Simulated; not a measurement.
# Dy4Se8Rb2Cu2, r2SCAN: a self-consistent calculation at fixed positions

Program: an electronic-structure code (development build), plane waves with its own PAW datasets. The cell is strained, with displaced atoms. It was generated, and needn't be a real material.

## Input

Lengths are in Å, energies in eV and positions fractional. Keys for the starting density, mixing and convergence are left out.

```yaml
crystal:
  lattice:
    - [3.985317, 0.014122, -0.157421]
    - [1.968545, -6.675547, -0.568766]
    - [0.545556, -0.994586, -14.606546]
  atoms:
    - { symbol: Dy, position: [0.369769, 0.237491, 0.939322] }
    - { symbol: Dy, position: [0.644363, 0.760066, 0.441251] }
    - { symbol: Dy, position: [0.682134, 0.727124, 0.057463] }
    - { symbol: Dy, position: [0.374845, 0.280025, 0.557021] }
    - { symbol: Se, position: [0.99366, 0.025934, 0.983755] }
    - { symbol: Se, position: [0.989585, 0.994809, 0.498666] }
    - { symbol: Rb, position: [0.116533, 0.769079, 0.736403] }
    - { symbol: Rb, position: [0.863319, 0.209818, 0.268835] }
    - { symbol: Se, position: [0.401406, 0.149195, 0.754972] }
    - { symbol: Se, position: [0.610641, 0.820609, 0.245777] }
    - { symbol: Se, position: [0.289395, 0.443808, 0.395025] }
    - { symbol: Se, position: [0.732994, 0.516656, 0.883777] }
    - { symbol: Se, position: [0.791532, 0.513147, 0.61978] }
    - { symbol: Se, position: [0.266796, 0.480688, 0.095243] }
    - { symbol: Cu, position: [0.818685, 0.350443, 0.748308] }
    - { symbol: Cu, position: [0.191682, 0.680621, 0.247882] }
kpoints:
  mp_grid: { grid: [5, 3, 2], shift: [0.0, 0.0, 0.5] }
magnetization:
  spin_polarized: false
scf:
  occupations: { method: fermi_dirac, width: 0.0917 }
  lower_state_search: standard
hamiltonian:
  pseudopotentials: { kind: paw }
  xc: r2scan
basis:
  ecutwfc: 500
```

## Result

- Free energy: -106119.5447 eV per cell, -6632.4715 eV per atom (its zero depends on the PAW datasets)
- Energy extrapolated to zero smearing: -106119.0767 eV per cell
- Valence electrons: 264
- k-points at the start of the run: 15
- Spin: not polarised

Electrons near each atom are the smooth valence density's integral over a sphere (radii in Å: Dy 1.40, Se 1.40, Rb 1.40, Cu 1.40). The spheres may overlap, only waves up to 11 Å⁻¹ are summed, and the values aren't ionic charges.

| Atom | Electrons |
|---|---|
| Dy 1 | 18.09 |
| Dy 2 | 17.82 |
| Dy 3 | 17.94 |
| Dy 4 | 17.97 |
| Se 5 | 15.44 |
| Se 6 | 15.22 |
| Rb 7 | 7.52 |
| Rb 8 | 7.50 |
| Se 9 | 15.22 |
| Se 10 | 15.44 |
| Se 11 | 15.30 |
| Se 12 | 15.22 |
| Se 13 | 15.59 |
| Se 14 | 15.28 |
| Cu 15 | 19.13 |
| Cu 16 | 18.88 |

Long-wave Fourier components of the smooth valence density, as its integral over the cell times exp(-iG·r), in electrons:

| h k l | d, Å | Re | Im |
|---|---|---|---|
| 0 0 1 | 14.461 | -0.16 | 4.44 |
| 0 0 2 | 7.231 | 14.1 | 4.39 |
| 0 1 0 | 6.633 | -32.2 | -2.53 |
| 0 1 1 | 6.380 | 59.9 | -3.07 |
| 0 1 -1 | 5.731 | -59.9 | 3.65 |
| 0 1 2 | 5.273 | 22.9 | 3.01 |
| 0 0 3 | 4.821 | 3.06 | -0.42 |
| 0 1 -2 | 4.577 | 7.20 | -15.2 |
| 0 1 3 | 4.191 | 3.99 | 3.44 |
| 1 0 0 | 3.825 | -12.5 | 5.86 |
| 1 1 0 | 3.793 | -20.0 | 2.81 |
| 1 1 1 | 3.777 | 27.4 | -9.07 |
| 1 0 1 | 3.729 | -21.3 | 4.33 |
| 1 0 -1 | 3.667 | 20.8 | -3.59 |

This state isn't known to be the ground state.
